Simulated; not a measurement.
# H6FeCu2, a composed functional: a self-consistent calculation at fixed positions

Program: an electronic-structure code (development build), plane waves with its own PAW datasets. The cell is a known structure type with other elements put in, at an estimated volume. It was generated, and needn't be a real material.

## Input

Lengths are in Å, energies in eV and positions fractional. Keys for the starting density, mixing and convergence are left out.

```yaml
crystal:
  lattice:
    - [0.0, 3.145189, 3.145189]
    - [3.145189, 0.0, 3.145189]
    - [3.145189, 3.145189, 0.0]
  atoms:
    - { symbol: H, position: [0.758, 0.242, 0.242] }
    - { symbol: H, position: [0.242, 0.758, 0.242] }
    - { symbol: H, position: [0.242, 0.758, 0.758] }
    - { symbol: H, position: [0.758, 0.242, 0.758] }
    - { symbol: H, position: [0.242, 0.242, 0.758] }
    - { symbol: H, position: [0.758, 0.758, 0.242] }
    - { symbol: Fe, position: [0.0, 0.0, 0.0] }
    - { symbol: Cu, position: [0.25, 0.25, 0.25] }
    - { symbol: Cu, position: [0.75, 0.75, 0.75] }
kpoints:
  mp_grid: { grid: [3, 3, 3], shift: [0, 0, 0] }
magnetization:
  spin_polarized: false
scf:
  occupations: { method: gaussian, width: 0.1196 }
hamiltonian:
  pseudopotentials: { kind: paw }
  xc: { exchange: pbesol, correlation: pbesol, exx: { coeff: 0.362 } }
basis:
  ecutwfc: 420
```

## Result

The hybrid ran on the mesh above. Its free energy and density were then corrected to a 5×5×5 mesh, by adding the change that a PBEsol run showed between the two meshes.

- Free energy: -17754.8380 eV per cell, -1972.7598 eV per atom (its zero depends on the PAW datasets)
- Valence electrons: 60
- k-points at the start of the run: 4
- Spin: not polarised

Electrons near each atom are the smooth valence density's integral over a sphere (radii in Å: H 0.66, Fe 1.40, Cu 1.40). The spheres may overlap, only waves up to 11 Å⁻¹ are summed, and the values aren't ionic charges.

| Atom | Electrons |
|---|---|
| H 1 | 0.66 |
| H 2 | 0.66 |
| H 3 | 0.66 |
| H 4 | 0.66 |
| H 5 | 0.66 |
| H 6 | 0.66 |
| Fe 7 | 17.13 |
| Cu 8 | 18.40 |
| Cu 9 | 18.40 |

Long-wave Fourier components of the smooth valence density, as its integral over the cell times exp(-iG·r), in electrons:

| h k l | d, Å | Re | Im |
|---|---|---|---|
| 0 0 1 | 3.632 | 13.0 | 0.00 |
| 0 1 0 | 3.632 | 13.0 | 0.00 |
| 1 0 0 | 3.632 | 13.0 | 0.00 |
| 1 1 1 | 3.632 | 13.0 | 0.00 |
| 0 1 1 | 3.145 | -16.6 | 0.00 |
| 1 0 1 | 3.145 | -16.6 | 0.00 |
| 1 1 0 | 3.145 | -16.6 | 0.00 |
| 0 1 -1 | 2.224 | 33.0 | 0.00 |
| 1 0 -1 | 2.224 | 33.0 | 0.00 |
| 1 1 2 | 2.224 | 33.0 | 0.00 |
| 1 2 1 | 2.224 | 33.0 | 0.00 |
| 1 -1 0 | 2.224 | 33.0 | 0.00 |
| 2 1 1 | 2.224 | 33.0 | 0.00 |
| 0 1 2 | 1.897 | 7.82 | 0.00 |

This state isn't known to be the ground state.
